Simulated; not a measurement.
# Li4Ag2S8Nb2, a composed functional: a self-consistent calculation at fixed positions

Program: an electronic-structure code (development build), plane waves with its own PAW datasets. The cell is a known structure type with other elements put in, at an estimated volume. It was generated, and needn't be a real material.

## Input

Lengths are in Å, energies in eV and positions fractional. Keys for the starting density, mixing and convergence are left out.

```yaml
crystal:
  lattice:
    - [-5.293978, 0.0, 0.0]
    - [2.646989, 0.0, 10.137167]
    - [2.646989, 5.909505, 0.0]
  atoms:
    - { symbol: Li, position: [0.55557, 0.11114, 0.75] }
    - { symbol: Li, position: [0.19443, 0.38886, 0.75] }
    - { symbol: Li, position: [0.44443, 0.88886, 0.25] }
    - { symbol: Li, position: [0.80557, 0.61114, 0.25] }
    - { symbol: Ag, position: [0.875, 0.75, 0.75] }
    - { symbol: Ag, position: [0.125, 0.25, 0.25] }
    - { symbol: S, position: [0.24972, 0.13322, 0.04302] }
    - { symbol: S, position: [0.8835, 0.13322, 0.45698] }
    - { symbol: S, position: [0.57348, 0.36678, 0.45698] }
    - { symbol: S, position: [0.7933, 0.36678, 0.04302] }
    - { symbol: S, position: [0.75028, 0.86678, 0.95698] }
    - { symbol: S, position: [0.1165, 0.86678, 0.54302] }
    - { symbol: S, position: [0.42652, 0.63322, 0.54302] }
    - { symbol: S, position: [0.2067, 0.63322, 0.95698] }
    - { symbol: Nb, position: [0.375, 0.75, 0.75] }
    - { symbol: Nb, position: [0.625, 0.25, 0.25] }
kpoints:
  mp_grid: { grid: [4, 2, 3], shift: [0.5, 0.5, 0.0] }
magnetization:
  spin_polarized: false
scf:
  occupations: { method: cold, width: 0.1371 }
  lower_state_search: "off"
hamiltonian:
  pseudopotentials: { kind: paw }
  xc: { exchange: { rpbe: 0.33, pbe: 0.67 }, correlation: pbesol }
total_charge: -1
basis:
  ecutwfc: 420
```

## Result

- Free energy: -32391.1590 eV per cell, -2024.4474 eV per atom (its zero depends on the PAW datasets)
- Energy extrapolated to zero smearing: -32391.1577 eV per cell
- Valence electrons: 125
- k-points at the start of the run: 12
- Spin: not polarised

Electrons near each atom are the smooth valence density's integral over a sphere (radii in Å: Li 1.40, Ag 1.40, S 1.32, Nb 1.40). The spheres may overlap, only waves up to 11 Å⁻¹ are summed, and the values aren't ionic charges.

| Atom | Electrons |
|---|---|
| Li 1 | 2.30 |
| Li 2 | 2.29 |
| Li 3 | 2.30 |
| Li 4 | 2.29 |
| Ag 5 | 18.80 |
| Ag 6 | 18.80 |
| S 7 | 5.86 |
| S 8 | 5.86 |
| S 9 | 5.86 |
| S 10 | 5.86 |
| S 11 | 5.86 |
| S 12 | 5.86 |
| S 13 | 5.86 |
| S 14 | 5.86 |
| Nb 15 | 13.17 |
| Nb 16 | 13.17 |

Long-wave Fourier components of the smooth valence density, as its integral over the cell times exp(-iG·r), in electrons:

| h k l | d, Å | Re | Im |
|---|---|---|---|
| 0 1 1 | 5.105 | -54.2 | 0.00 |
| 0 1 -1 | 5.105 | 54.2 | 0.00 |
| 0 2 0 | 5.069 | -54.8 | 0.00 |
| 1 0 0 | 4.700 | 6.97 | 0.00 |
| 1 0 -1 | 4.700 | 6.97 | 0.00 |
| 1 -1 0 | 4.700 | 6.97 | 0.00 |
| 1 -1 -1 | 4.700 | -6.98 | 0.00 |
| 1 1 0 | 3.930 | -0.76 | 0.00 |
| 1 -2 0 | 3.930 | -0.76 | 0.00 |
| 1 1 -1 | 3.930 | 0.77 | 0.00 |
| 1 -2 -1 | 3.930 | -0.77 | 0.00 |
| 1 0 1 | 3.123 | -2.04 | 0.00 |
| 1 -1 1 | 3.123 | 2.04 | 0.00 |
| 1 0 -2 | 3.123 | -2.03 | 0.00 |

This state isn't known to be the ground state.
